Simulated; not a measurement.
# Sb2Ni4Mg2Cu2Bi2Ba2, a composed functional +U: a self-consistent calculation at fixed positions

Program: an electronic-structure code (development build), plane waves with its own PAW datasets. The cell is a stack of two films. It was generated, and needn't be a real material.

## Input

Lengths are in Å, energies in eV and positions fractional. Keys for the starting density, mixing and convergence are left out.

```yaml
crystal:
  lattice:
    - [4.51746, 0.011783, 0.004132]
    - [-2.248526, 3.93537, 0.006592]
    - [0.01605, 0.038836, 17.661742]
  atoms:
    - { symbol: Sb, position: [0.729205, 0.916694, 0.096911] }
    - { symbol: Sb, position: [0.330848, 0.203789, 0.295886] }
    - { symbol: Ni, position: [0.015852, 0.504867, 0.042576] }
    - { symbol: Ni, position: [0.75285, 0.866025, 0.234647] }
    - { symbol: Ni, position: [0.347559, 0.187665, 0.157791] }
    - { symbol: Ni, position: [0.997656, 0.508495, 0.338538] }
    - { symbol: Mg, position: [0.307443, 0.087077, 0.025601] }
    - { symbol: Mg, position: [0.034941, 0.525218, 0.197292] }
    - { symbol: Cu, position: [0.657169, 0.323484, 0.459872] }
    - { symbol: Cu, position: [0.987598, 0.988267, 0.770162] }
    - { symbol: Bi, position: [0.701383, 0.38016, 0.756229] }
    - { symbol: Bi, position: [0.027385, 0.037315, 0.478852] }
    - { symbol: Ba, position: [0.329173, 0.604652, 0.603813] }
    - { symbol: Ba, position: [0.317353, 0.591789, 0.902157] }
kpoints:
  mp_grid: { grid: [5, 5, 1], shift: [0.5, 0.5, 0.0] }
magnetization:
  spin_polarized: false
scf:
  occupations: { method: fermi_dirac }
  lower_state_search: "off"
hamiltonian:
  pseudopotentials: { kind: paw }
  xc:
    exchange: { pbe: { weight: 1.0, kappa: 0.631, mu: 0.128 } }
    correlation: pbe
  hubbard:
    projectors: all-electron-ortho-atomic
    sites: [{ species: Cu, l: d, u: 7.17, j: 0.89 }]
basis:
  ecutwfc: 420
```

## Result

- Free energy: -89164.9170 eV per cell, -6368.9226 eV per atom (its zero depends on the PAW datasets)
- Energy extrapolated to zero smearing: -89164.7741 eV per cell
- Valence electrons: 210
- k-points at the start of the run: 13
- Spin: not polarised

Electrons near each atom are the smooth valence density's integral over a sphere (radii in Å: Sb 1.40, Ni 1.38, Mg 1.40, Cu 1.40, Bi 1.40, Ba 1.40). The spheres may overlap, only waves up to 11 Å⁻¹ are summed, and the values aren't ionic charges.

| Atom | Electrons |
|---|---|
| Sb 1 | 13.31 |
| Sb 2 | 13.19 |
| Ni 3 | 17.66 |
| Ni 4 | 17.63 |
| Ni 5 | 17.75 |
| Ni 6 | 17.37 |
| Mg 7 | 9.39 |
| Mg 8 | 9.23 |
| Cu 9 | 18.58 |
| Cu 10 | 18.57 |
| Bi 11 | 13.01 |
| Bi 12 | 12.97 |
| Ba 13 | 7.38 |
| Ba 14 | 7.44 |

Eigenvalues of the Hubbard occupation matrices (for one spin):

- Cu 9 3d: 0.98 0.99 0.99 0.99 0.99
- Cu 10 3d: 0.98 0.99 0.99 0.99 1.00

Long-wave Fourier components of the smooth valence density, as its integral over the cell times exp(-iG·r), in electrons:

| h k l | d, Å | Re | Im |
|---|---|---|---|
| 0 0 1 | 17.662 | 10.5 | -47.9 |
| 0 0 2 | 8.831 | -19.1 | -8.78 |
| 0 0 3 | 5.887 | -17.7 | -35.9 |
| 0 0 4 | 4.415 | 40.8 | -13.1 |
| 0 1 0 | 3.941 | -0.14 | -25.8 |
| 1 0 0 | 3.928 | 29.7 | 7.19 |
| 1 -1 0 | 3.911 | 6.55 | -20.3 |
| 0 1 1 | 3.850 | -0.43 | 17.4 |
| 0 1 -1 | 3.843 | 14.5 | 8.60 |
| 1 0 1 | 3.837 | -0.56 | -14.2 |
| 1 0 -1 | 3.831 | 6.51 | -14.8 |
| 1 -1 -1 | 3.819 | 3.04 | 2.93 |
| 1 -1 1 | 3.818 | -5.28 | 18.5 |
| 0 1 2 | 3.605 | -6.52 | -22.2 |

This state isn't known to be the ground state.
